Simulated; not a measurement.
# Se4TiY, a composed functional: a self-consistent calculation at fixed positions

Program: an electronic-structure code (development build), plane waves with its own PAW datasets. The cell is a known structure type with other elements put in, then strained and with its atoms displaced. It was generated, and needn't be a real material.

## Input

Lengths are in Å, energies in eV and positions fractional. Keys for the starting density, mixing and convergence are left out.

```yaml
crystal:
  lattice:
    - [6.430698, 0.018052, 0.027275]
    - [0.010858, 3.79946, 0.020624]
    - [0.027722, 0.03485, 6.616277]
  atoms:
    - { symbol: Se, position: [0.243158, 0.988117, 0.329941] }
    - { symbol: Se, position: [0.759941, 0.010188, 0.646763] }
    - { symbol: Ti, position: [0.98736, 0.956057, 0.991482], spin: 1.0 }
    - { symbol: Se, position: [0.247846, 0.496978, 0.835734] }
    - { symbol: Se, position: [0.762355, 0.49526, 0.185896] }
    - { symbol: "Y", position: [0.993095, 0.521848, 0.495266] }
kpoints:
  mp_grid: { grid: [2, 3, 2], shift: [0, 0, 0] }
magnetization:
  spin_polarized: true
scf:
  occupations: { method: fermi_dirac }
hamiltonian:
  pseudopotentials: { kind: paw }
  xc:
    exchange: hjs_pbesol
    correlation: pbesol
    exx: { coeff: 0.267, omega: 0.152 }
basis:
  ecutwfc: 420
```

## Result

The hybrid ran on the mesh above. Its free energy and density were then corrected to a 3×5×3 mesh, by adding the change that a PBEsol run showed between the two meshes.

- Free energy: -28058.6195 eV per cell, -4676.4366 eV per atom (its zero depends on the PAW datasets)
- Valence electrons: 87
- k-points at the start of the run: 8
- Spin: collinear, with every site's spin moment under 0.01 μB

Electrons near each atom are the smooth valence density's integral over a sphere (radii in Å: Se 1.40, Ti 1.40, Y 1.40). The spheres may overlap, only waves up to 11 Å⁻¹ are summed, and the values aren't ionic charges.

| Atom | Electrons |
|---|---|
| Se 1 | 14.99 |
| Se 2 | 15.10 |
| Ti 3 | 10.45 |
| Se 4 | 14.92 |
| Se 5 | 15.05 |
| Y 6 | 9.18 |

Long-wave Fourier components of the smooth valence density, as its integral over the cell times exp(-iG·r), in electrons:

| h k l | d, Å | Re | Im |
|---|---|---|---|
| 0 0 1 | 6.616 | -1.30 | -1.78 |
| 1 0 0 | 6.431 | 22.1 | 1.14 |
| 1 0 1 | 4.631 | 2.51 | -3.28 |
| 1 0 -1 | 4.592 | -0.09 | -2.50 |
| 0 1 0 | 3.799 | 1.39 | 2.76 |
| 0 1 1 | 3.310 | -8.77 | 1.48 |
| 0 0 2 | 3.308 | -9.40 | 1.58 |
| 0 1 -1 | 3.280 | -11.0 | 0.67 |
| 1 1 0 | 3.279 | 3.24 | 3.19 |
| 1 -1 0 | 3.263 | 0.21 | -2.49 |
| 2 0 0 | 3.215 | -32.0 | 3.56 |
| 1 1 1 | 2.954 | -27.3 | 2.62 |
| 1 0 2 | 2.952 | 47.5 | 1.60 |
| 1 -1 -1 | 2.932 | 48.4 | -2.38 |

This state isn't known to be the ground state.
